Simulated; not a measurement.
# PbF6Ni, PBE +U: a self-consistent calculation at fixed positions

Program: an electronic-structure code (development build), plane waves with its own PAW datasets. The cell is a known structure type with other elements put in, at an estimated volume. It was generated, and needn't be a real material.

## Input

Lengths are in Å, energies in eV and positions fractional. Keys for the starting density, mixing and convergence are left out.

```yaml
crystal:
  lattice:
    - [2.538964, 4.397612, 0.0]
    - [-2.538964, 4.397612, 0.0]
    - [0.0, -2.931738, 4.597103]
  atoms:
    - { symbol: Pb, position: [0.5, 0.5, 0.5] }
    - { symbol: F, position: [0.239, 0.619, 0.76] }
    - { symbol: F, position: [0.902, 0.239, 0.76] }
    - { symbol: F, position: [0.619, 0.902, 0.76] }
    - { symbol: F, position: [0.761, 0.381, 0.24] }
    - { symbol: F, position: [0.098, 0.761, 0.24] }
    - { symbol: F, position: [0.381, 0.098, 0.24] }
    - { symbol: Ni, position: [0.0, 0.0, 0.0] }
kpoints:
  mp_grid: { grid: [4, 4, 4], shift: [0.0, 0.0, 0.5] }
magnetization:
  spin_polarized: true
scf:
  occupations: { method: gaussian, width: 0.1261 }
hamiltonian:
  pseudopotentials: { kind: paw }
  xc: pbe
  hubbard:
    projectors: all-electron-ortho-atomic
    sites:
      - { species: Ni, l: d, u_eff: 3.07 }
      - { species: F, l: p, u_eff: 0.0 }
    v: [{ species: [Ni, F], l: [d, p], v: 1.21, r_cut: 2.309 }]
basis:
  ecutwfc: 420
```

## Result

- Free energy: -22593.6687 eV per cell, -2824.2086 eV per atom (its zero depends on the PAW datasets)
- Energy extrapolated to zero smearing: -22593.6687 eV per cell
- Valence electrons: 74
- k-points at the start of the run: 32 (the crystal's symmetry wasn't imposed)
- Spin: collinear
- Total spin moment of the cell: about 2.0 μB

Electrons near each atom are the smooth valence density's integral over a sphere (radii in Å: Pb 1.40, F 0.96, Ni 1.38). The spheres may overlap, only waves up to 11 Å⁻¹ are summed, and the values aren't ionic charges. The spin moments are the program's own, from other spheres that don't overlap.

| Atom | Electrons | Spin moment, μB |
|---|---|---|
| Pb 1 | 12.25 | 0.01 |
| F 2 | 6.73 | 0.04 |
| F 3 | 6.73 | 0.04 |
| F 4 | 6.73 | 0.04 |
| F 5 | 6.73 | 0.04 |
| F 6 | 6.73 | 0.04 |
| F 7 | 6.73 | 0.04 |
| Ni 8 | 18.17 | 1.62 |

Long-wave Fourier components of the smooth valence density, as its integral over the cell times exp(-iG·r), in electrons:

| h k l | d, Å | Re | Im |
|---|---|---|---|
| 0 0 1 | 4.597 | 7.83 | 0.00 |
| 0 1 0 | 4.190 | 7.47 | 0.00 |
| 1 0 0 | 4.190 | 7.47 | 0.00 |
| 1 1 -1 | 4.190 | 7.47 | 0.00 |
| 1 1 0 | 3.708 | 26.5 | 0.00 |
| 0 1 -1 | 3.708 | 26.5 | 0.00 |
| 1 0 -1 | 3.708 | 26.5 | 0.00 |
| 0 1 1 | 2.713 | 16.8 | 0.00 |
| 1 0 1 | 2.713 | 16.8 | 0.00 |
| 1 1 -2 | 2.713 | 16.8 | 0.00 |
| 1 -1 0 | 2.539 | 4.23 | 0.00 |
| 1 2 -1 | 2.539 | 4.23 | 0.00 |
| 2 1 -1 | 2.539 | 4.23 | 0.00 |
| 1 1 1 | 2.337 | 5.05 | 0.00 |

This state isn't known to be the ground state.
